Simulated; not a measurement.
# La4Ni2O8, PBE: a self-consistent calculation at fixed positions

Program: an electronic-structure code (development build), plane waves with its own PAW datasets. The cell matches entry 1006045 of the Crystallography Open Database, at 1.020 times its volume per atom.

## Input

Lengths are in Å, energies in eV and positions fractional. Keys for the starting density, mixing and convergence are left out.

```yaml
crystal:
  lattice:
    - [-2.74305316, 0.0, 6.29746098]
    - [0.0, -5.56422186, 0.0]
    - [2.74305316, 0.0, 6.29746098]
  atoms:
    - { symbol: La, position: [0.3634, 0.0099, 0.3634] }
    - { symbol: La, position: [0.8634, 0.4901, 0.8634] }
    - { symbol: La, position: [0.6366, 0.9901, 0.6366] }
    - { symbol: La, position: [0.1366, 0.5099, 0.1366] }
    - { symbol: Ni, position: [0.0, 0.0, 0.0], spin: 2.0 }
    - { symbol: Ni, position: [0.5, 0.5, 0.5], spin: 2.0 }
    - { symbol: O, position: [0.7405, 0.75, 0.2405] }
    - { symbol: O, position: [0.7595, 0.25, 0.2595] }
    - { symbol: O, position: [0.2595, 0.25, 0.7595] }
    - { symbol: O, position: [0.2405, 0.75, 0.7405] }
    - { symbol: O, position: [0.1778, 0.9603, 0.1778] }
    - { symbol: O, position: [0.6778, 0.5397, 0.6778] }
    - { symbol: O, position: [0.8222, 0.0397, 0.8222] }
    - { symbol: O, position: [0.3222, 0.4603, 0.3222] }
kpoints:
  mp_grid: { grid: [4, 3, 4], shift: [0.5, 0.5, 0.5] }
magnetization:
  spin_polarized: true
scf:
  occupations: { method: fermi_dirac }
hamiltonian:
  pseudopotentials: { kind: paw }
  xc: pbe
basis:
  ecutwfc: 420
```

## Result

- Free energy: -41235.9638 eV per cell, -2945.4260 eV per atom (its zero depends on the PAW datasets)
- Energy extrapolated to zero smearing: -41235.9576 eV per cell
- Valence electrons: 128
- k-points at the start of the run: 24 (the crystal's symmetry wasn't imposed)
- Spin: collinear
- Total spin moment of the cell: about 0.0 μB

Electrons near each atom are the smooth valence density's integral over a sphere (radii in Å: La 1.40, Ni 1.38, O 0.95). The spheres may overlap, only waves up to 11 Å⁻¹ are summed, and the values aren't ionic charges. The spin moments are the program's own, from other spheres that don't overlap.

| Atom | Electrons | Spin moment, μB |
|---|---|---|
| La 1 | 8.22 | -0.01 |
| La 2 | 8.22 | 0.01 |
| La 3 | 8.22 | -0.01 |
| La 4 | 8.22 | 0.01 |
| Ni 5 | 18.11 | -1.28 |
| Ni 6 | 18.11 | 1.28 |
| O 7 | 5.72 | 0.00 |
| O 8 | 5.72 | 0.00 |
| O 9 | 5.72 | 0.00 |
| O 10 | 5.72 | 0.00 |
| O 11 | 5.61 | -0.07 |
| O 12 | 5.61 | 0.07 |
| O 13 | 5.61 | -0.07 |
| O 14 | 5.61 | 0.07 |

Long-wave Fourier components of the smooth valence density, as its integral over the cell times exp(-iG·r), in electrons:

| h k l | d, Å | Re | Im |
|---|---|---|---|
| 1 0 1 | 6.298 | 37.1 | 0.00 |
| 1 1 1 | 4.170 | 3.17 | 0.00 |
| 1 -1 1 | 4.170 | -3.17 | 0.00 |
| 0 1 1 | 3.731 | 23.7 | 0.00 |
| 0 1 -1 | 3.731 | 23.7 | 0.00 |
| 1 1 0 | 3.731 | 23.7 | 0.00 |
| 1 -1 0 | 3.731 | 23.7 | 0.00 |
| 2 0 2 | 3.149 | 24.6 | 0.00 |
| 1 1 2 | 2.860 | 22.2 | 0.00 |
| 1 -1 2 | 2.860 | 22.2 | 0.00 |
| 2 1 1 | 2.860 | 22.2 | 0.00 |
| 2 -1 1 | 2.860 | 22.2 | 0.00 |
| 0 2 0 | 2.782 | 38.1 | 0.00 |
| 1 0 -1 | 2.743 | 39.7 | 0.00 |

This state isn't known to be the ground state.
